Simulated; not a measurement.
# Re2F6Rb2Sn2, r2SCAN: a self-consistent calculation at fixed positions

Program: an electronic-structure code (development build), plane waves with its own PAW datasets. The cell is a known structure type with other elements put in, at an estimated volume. It was generated, and needn't be a real material.

## Input

Lengths are in Å, energies in eV and positions fractional. Keys for the starting density, mixing and convergence are left out.

```yaml
crystal:
  lattice:
    - [7.287601, 0.0, 0.0]
    - [-0.99303, 4.079754, 0.0]
    - [-2.869908, -2.275364, 7.567494]
  atoms:
    - { symbol: Re, position: [0.7687, 0.4343, 0.0704] }
    - { symbol: Re, position: [0.2313, 0.5657, 0.9296] }
    - { symbol: F, position: [0.435, 0.403, 0.32] }
    - { symbol: F, position: [0.565, 0.597, 0.68] }
    - { symbol: Rb, position: [0.6864, 0.0097, 0.3447] }
    - { symbol: Rb, position: [0.3136, 0.9903, 0.6553] }
    - { symbol: Sn, position: [0.1626, 0.3091, 0.2099] }
    - { symbol: Sn, position: [0.8374, 0.6909, 0.7901] }
    - { symbol: F, position: [0.125, 0.306, 0.415] }
    - { symbol: F, position: [0.875, 0.694, 0.585] }
    - { symbol: F, position: [0.236, 0.764, 0.301] }
    - { symbol: F, position: [0.764, 0.236, 0.699] }
kpoints:
  mp_grid: { grid: [3, 5, 3], shift: [0.0, 0.0, 0.0] }
magnetization:
  spin_polarized: false
scf:
  occupations: { method: fermi_dirac }
  lower_state_search: "off"
hamiltonian:
  pseudopotentials: { kind: paw }
  xc: r2scan
basis:
  ecutwfc: 500
```

## Result

- Free energy: -45241.8692 eV per cell, -3770.1558 eV per atom (its zero depends on the PAW datasets)
- Energy extrapolated to zero smearing: -45241.6748 eV per cell
- Valence electrons: 118
- k-points at the start of the run: 23
- Spin: not polarised

Electrons near each atom are the smooth valence density's integral over a sphere (radii in Å: Re 1.40, F 0.96, Rb 1.40, Sn 1.40). The spheres may overlap, only waves up to 11 Å⁻¹ are summed, and the values aren't ionic charges.

| Atom | Electrons |
|---|---|
| Re 1 | 13.15 |
| Re 2 | 13.15 |
| F 3 | 6.87 |
| F 4 | 6.87 |
| Rb 5 | 7.51 |
| Rb 6 | 7.51 |
| Sn 7 | 13.48 |
| Sn 8 | 13.48 |
| F 9 | 6.83 |
| F 10 | 6.83 |
| F 11 | 6.87 |
| F 12 | 6.87 |

Long-wave Fourier components of the smooth valence density, as its integral over the cell times exp(-iG·r), in electrons:

| h k l | d, Å | Re | Im |
|---|---|---|---|
| 0 0 1 | 7.567 | 0.28 | 0.00 |
| 1 0 0 | 6.482 | 8.30 | 0.00 |
| 1 0 -1 | 6.343 | 25.7 | 0.00 |
| 1 0 1 | 4.164 | -14.8 | 0.00 |
| 1 0 -2 | 4.054 | -12.1 | 0.00 |
| 0 1 -1 | 3.969 | 4.86 | 0.00 |
| 1 -1 0 | 3.959 | 1.52 | 0.00 |
| 0 1 0 | 3.907 | -28.1 | 0.00 |
| 0 0 2 | 3.784 | -19.0 | 0.00 |
| 1 -1 1 | 3.576 | 7.14 | 0.00 |
| 2 0 -1 | 3.539 | 5.15 | 0.00 |
| 1 -1 -1 | 3.444 | -24.6 | 0.00 |
| 2 0 0 | 3.241 | -34.6 | 0.00 |
| 0 1 -2 | 3.221 | 0.24 | 0.00 |

This state isn't known to be the ground state.
